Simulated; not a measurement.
# Cu12As4S15, a composed functional: a self-consistent calculation at fixed positions

Program: an electronic-structure code (development build), plane waves with its own PAW datasets. The cell is a crystal's, with a point defect. It was generated, and needn't be a real material.

## Input

Lengths are in Å, energies in eV and positions fractional. Keys for the starting density, mixing and convergence are left out.

```yaml
crystal:
  lattice:
    - [7.392589, -0.073987, 0.011137]
    - [-0.064283, 6.653421, 0.088859]
    - [0.018485, 0.169758, 12.496574]
  atoms:
    - { symbol: Cu, position: [0.015508, 0.154985, 0.23293] }
    - { symbol: Cu, position: [0.977313, 0.179266, 0.748618] }
    - { symbol: Cu, position: [0.530762, 0.813427, 0.48913] }
    - { symbol: Cu, position: [0.537198, 0.838668, 0.996252] }
    - { symbol: Cu, position: [0.244118, 0.320657, 0.018851] }
    - { symbol: Cu, position: [0.231752, 0.331465, 0.504061] }
    - { symbol: Cu, position: [0.280351, 0.675416, 0.25349] }
    - { symbol: Cu, position: [0.226953, 0.651867, 0.751563] }
    - { symbol: Cu, position: [0.740763, 0.30875, 0.965159] }
    - { symbol: Cu, position: [0.7512, 0.317362, 0.483258] }
    - { symbol: Cu, position: [0.76215, 0.697144, 0.257012] }
    - { symbol: Cu, position: [0.740265, 0.680257, 0.763739] }
    - { symbol: As, position: [0.055309, 0.837757, 0.986582] }
    - { symbol: As, position: [0.959593, 0.827696, 0.479148] }
    - { symbol: As, position: [0.498935, 0.169891, 0.243657] }
    - { symbol: As, position: [0.511937, 0.202388, 0.753405] }
    - { symbol: S, position: [0.005567, 0.804356, 0.185641] }
    - { symbol: S, position: [0.9917, 0.784026, 0.696975] }
    - { symbol: S, position: [0.5395, 0.189787, 0.452469] }
    - { symbol: S, position: [0.512026, 0.178924, 0.929184] }
    - { symbol: S, position: [0.996803, 0.157657, 0.434046] }
    - { symbol: S, position: [0.006813, 0.140995, 0.932484] }
    - { symbol: S, position: [0.524702, 0.857787, 0.182445] }
    - { symbol: S, position: [0.482873, 0.831257, 0.680726] }
    - { symbol: S, position: [0.254912, 0.326283, 0.690638] }
    - { symbol: S, position: [0.264414, 0.644016, 0.446806] }
    - { symbol: S, position: [0.227936, 0.674554, 0.952174] }
    - { symbol: S, position: [0.756134, 0.336032, 0.198902] }
    - { symbol: S, position: [0.755762, 0.326098, 0.691428] }
    - { symbol: S, position: [0.761216, 0.674588, 0.430283] }
    - { symbol: S, position: [0.747121, 0.664452, 0.945576] }
kpoints:
  mp_grid: { grid: [3, 3, 2], shift: [0.5, 0.0, 0.5] }
magnetization:
  spin_polarized: false
scf:
  occupations: { method: fermi_dirac, width: 0.0845 }
  lower_state_search: "off"
hamiltonian:
  pseudopotentials: { kind: paw }
  xc:
    exchange: { pbe: { weight: 1.0, kappa: 0.876, mu: 0.2208 } }
    correlation: lda
total_charge: -1
basis:
  ecutwfc: 420
```

## Result

- Free energy: -113262.5622 eV per cell, -3653.6310 eV per atom (its zero depends on the PAW datasets)
- Energy extrapolated to zero smearing: -113262.4493 eV per cell
- Valence electrons: 379
- k-points at the start of the run: 9
- Spin: not polarised

Electrons near each atom are the smooth valence density's integral over a sphere (radii in Å: Cu 1.40, As 1.40, S 1.32). The spheres may overlap, only waves up to 11 Å⁻¹ are summed, and the values aren't ionic charges.

| Atom | Electrons |
|---|---|
| Cu 1 | 18.33 |
| Cu 2 | 18.80 |
| Cu 3 | 18.74 |
| Cu 4 | 18.77 |
| Cu 5 | 18.27 |
| Cu 6 | 18.72 |
| Cu 7 | 18.43 |
| Cu 8 | 18.82 |
| Cu 9 | 18.95 |
| Cu 10 | 19.35 |
| Cu 11 | 18.99 |
| Cu 12 | 18.80 |
| As 13 | 15.01 |
| As 14 | 14.58 |
| As 15 | 14.05 |
| As 16 | 14.43 |
| S 17 | 5.49 |
| S 18 | 5.57 |
| S 19 | 5.96 |
| S 20 | 5.85 |
| S 21 | 5.55 |
| S 22 | 5.59 |
| S 23 | 5.57 |
| S 24 | 5.32 |
| S 25 | 5.51 |
| S 26 | 5.41 |
| S 27 | 6.27 |
| S 28 | 5.42 |
| S 29 | 5.73 |
| S 30 | 6.16 |
| S 31 | 5.56 |

Long-wave Fourier components of the smooth valence density, as its integral over the cell times exp(-iG·r), in electrons:

| h k l | d, Å | Re | Im |
|---|---|---|---|
| 0 0 1 | 12.493 | 0.75 | 4.42 |
| 1 0 0 | 7.391 | 1.57 | 16.0 |
| 0 1 0 | 6.651 | -2.98 | 3.18 |
| 1 0 1 | 6.371 | -2.25 | -2.55 |
| 1 0 -1 | 6.352 | 1.16 | -8.32 |
| 0 0 2 | 6.247 | 1.03 | 19.1 |
| 0 1 1 | 5.937 | 18.9 | -11.8 |
| 0 1 -1 | 5.806 | -1.72 | 10.1 |
| 1 -1 0 | 4.993 | 2.64 | 23.2 |
| 1 1 0 | 4.896 | 0.92 | -5.81 |
| 1 0 2 | 4.779 | -35.9 | -1.32 |
| 1 0 -2 | 4.763 | 1.80 | 0.00 |
| 1 -1 -1 | 4.666 | -6.11 | -1.37 |
| 0 1 2 | 4.616 | -3.08 | -21.5 |

This state isn't known to be the ground state.
